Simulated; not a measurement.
# Dy2Cs2Cd2Se6, r2SCAN: a self-consistent calculation at fixed positions

Program: an electronic-structure code (development build), plane waves with its own PAW datasets. The cell is a slab in vacuum. It was generated, and needn't be a real material.

## Input

Lengths are in Å, energies in eV and positions fractional. Keys for the starting density, mixing and convergence are left out.

```yaml
crystal:
  lattice:
    - [11.171225, 0.0, 0.0]
    - [0.033396, -8.250428, 0.0]
    - [0.0, 0.0, 20.22363855]
  atoms:
    - { symbol: Dy, position: [0.003995, 0.112607, 0.57254985] }
    - { symbol: Dy, position: [0.498461, 0.115752, 0.56535524] }
    - { symbol: Cs, position: [0.754148, 0.588889, 0.52572101] }
    - { symbol: Cs, position: [0.251193, 0.483335, 0.42030023] }
    - { symbol: Cd, position: [0.763777, 0.135011, 0.458633] }
    - { symbol: Cd, position: [0.253598, 0.964311, 0.48518179] }
    - { symbol: Se, position: [0.958473, 0.258969, 0.44187421] }
    - { symbol: Se, position: [0.461141, 0.803356, 0.49010378] }
    - { symbol: Se, position: [0.045709, 0.827911, 0.49140234] }
    - { symbol: Se, position: [0.551112, 0.267696, 0.4455226] }
    - { symbol: Se, position: [0.741948, 0.989784, 0.57969977] }
    - { symbol: Se, position: [0.251974, 0.235347, 0.56340479] }
kpoints:
  mp_grid: { grid: [2, 2, 1], shift: [0.0, 0.0, 0.0] }
magnetization:
  spin_polarized: false
scf:
  occupations: { method: fermi_dirac, width: 0.0227 }
hamiltonian:
  pseudopotentials: { kind: paw }
  xc: r2scan
efield:
  axis: 3
  dipole_correction: true
  amplitude: 0.005
basis:
  ecutwfc: 500
```

## Result

- Free energy: -82015.5747 eV per cell, -6834.6312 eV per atom (its zero depends on the PAW datasets)
- Energy extrapolated to zero smearing: -82015.5227 eV per cell
- Valence electrons: 194
- k-points at the start of the run: 4
- Spin: not polarised

Electrons near each atom are the smooth valence density's integral over a sphere (radii in Å: Dy 1.40, Cs 1.40, Cd 1.40, Se 1.40). The spheres may overlap, only waves up to 11 Å⁻¹ are summed, and the values aren't ionic charges.

| Atom | Electrons |
|---|---|
| Dy 1 | 17.69 |
| Dy 2 | 17.71 |
| Cs 3 | 6.67 |
| Cs 4 | 6.68 |
| Cd 5 | 18.75 |
| Cd 6 | 18.68 |
| Se 7 | 15.02 |
| Se 8 | 14.90 |
| Se 9 | 14.95 |
| Se 10 | 14.98 |
| Se 11 | 15.01 |
| Se 12 | 15.03 |

Long-wave Fourier components of the smooth valence density, as the integral over the cell of the density times exp(-iG·r), in electrons:

| h k l | d, Å | Re | Im |
|---|---|---|---|
| 0 0 1 | 20.224 | -181 | 7.64 |
| 1 0 0 | 11.171 | 0.41 | 0.05 |
| 0 0 2 | 10.112 | 145 | -11.7 |
| 1 0 1 | 9.778 | -0.32 | 0.56 |
| 1 0 -1 | 9.778 | 0.30 | 1.18 |
| 0 1 0 | 8.250 | 70.8 | -47.3 |
| 0 1 1 | 7.639 | -64.2 | 58.4 |
| 0 1 -1 | 7.639 | -68.5 | 24.4 |
| 1 0 2 | 7.497 | -1.78 | -2.68 |
| 1 0 -2 | 7.497 | -0.27 | -4.21 |
| 0 0 3 | 6.741 | -97.0 | 10.1 |
| 1 1 0 | 6.649 | 15.4 | 2.32 |
| 1 -1 0 | 6.624 | -10.1 | 6.56 |
| 0 1 2 | 6.393 | 50.9 | -53.2 |

This state isn't known to be the ground state. Spin polarisation was switched off, and a magnetic state may lie much lower.
